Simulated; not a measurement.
# I4Be2ZnAl2Se4, r2SCAN: a self-consistent calculation at fixed positions

Program: an electronic-structure code (development build), plane waves with its own PAW datasets. The cell is a stack of two films. It was generated, and needn't be a real material.

## Input

Lengths are in Å, energies in eV and positions fractional. Keys for the starting density, mixing and convergence are left out.

```yaml
crystal:
  lattice:
    - [7.011044, 0.029858, -0.046259]
    - [2.430937, -5.382649, 0.003419]
    - [-0.069971, -0.039038, 10.659062]
  atoms:
    - { symbol: I, position: [0.260604, 0.984752, 0.152506] }
    - { symbol: I, position: [0.865091, 0.722179, 0.052651] }
    - { symbol: I, position: [0.664876, 0.254476, 0.300671] }
    - { symbol: I, position: [0.034438, 0.637318, 0.426657] }
    - { symbol: Be, position: [0.979831, 0.926318, 0.228366] }
    - { symbol: Be, position: [0.710888, 0.024881, 0.530971] }
    - { symbol: Zn, position: [0.380317, 0.82115, 0.881313] }
    - { symbol: Al, position: [0.776547, 0.072819, 0.796359] }
    - { symbol: Se, position: [0.866986, 0.341276, 0.590336] }
    - { symbol: Se, position: [0.51646, 0.043893, 0.711112] }
    - { symbol: Se, position: [0.089632, 0.693727, 0.81021] }
    - { symbol: Se, position: [0.676555, 0.434314, 0.96143] }
    - { symbol: Al, position: [0.206665, 0.387584, 0.636805] }
kpoints:
  mp_grid: { grid: [3, 4, 2], shift: [0.0, 0.5, 0.0] }
magnetization:
  spin_polarized: false
scf:
  occupations: { method: methfessel_paxton, width: 0.1653 }
  lower_state_search: "off"
hamiltonian:
  pseudopotentials: { kind: paw }
  xc: r2scan
basis:
  ecutwfc: 500
```

## Result

- Free energy: -56619.6928 eV per cell, -4355.3610 eV per atom (its zero depends on the PAW datasets)
- Energy extrapolated to zero smearing: -56619.6962 eV per cell
- Valence electrons: 154
- k-points at the start of the run: 12
- Spin: not polarised

Electrons near each atom are the smooth valence density's integral over a sphere (radii in Å: I 1.40, Be 1.31, Zn 1.40, Al 1.40, Se 1.40). The spheres may overlap, only waves up to 11 Å⁻¹ are summed, and the values aren't ionic charges.

| Atom | Electrons |
|---|---|
| I 1 | 15.13 |
| I 2 | 15.17 |
| I 3 | 15.10 |
| I 4 | 15.13 |
| Be 5 | 1.79 |
| Be 6 | 1.33 |
| Zn 7 | 10.98 |
| Al 8 | 2.29 |
| Se 9 | 14.99 |
| Se 10 | 15.35 |
| Se 11 | 15.12 |
| Se 12 | 14.98 |
| Al 13 | 1.97 |

Long-wave Fourier components of the smooth valence density, as its integral over the cell times exp(-iG·r), in electrons:

| h k l | d, Å | Re | Im |
|---|---|---|---|
| 0 0 1 | 10.658 | 15.2 | 11.0 |
| 1 0 0 | 6.401 | 11.1 | 17.9 |
| 1 0 -1 | 5.524 | -16.9 | 2.53 |
| 1 0 1 | 5.452 | -10.2 | -9.98 |
| 0 1 0 | 5.393 | -2.95 | 11.7 |
| 1 1 0 | 5.333 | 2.29 | 2.90 |
| 0 0 2 | 5.329 | -1.61 | 3.24 |
| 0 1 1 | 4.826 | -2.00 | 23.4 |
| 0 1 -1 | 4.798 | 14.1 | 27.9 |
| 1 1 -1 | 4.779 | 5.88 | -6.57 |
| 1 1 1 | 4.759 | 5.85 | -24.3 |
| 1 0 -2 | 4.126 | 16.3 | 21.7 |
| 1 0 2 | 4.066 | 23.0 | 15.7 |
| 0 1 2 | 3.804 | -47.8 | -9.19 |

This state isn't known to be the ground state.
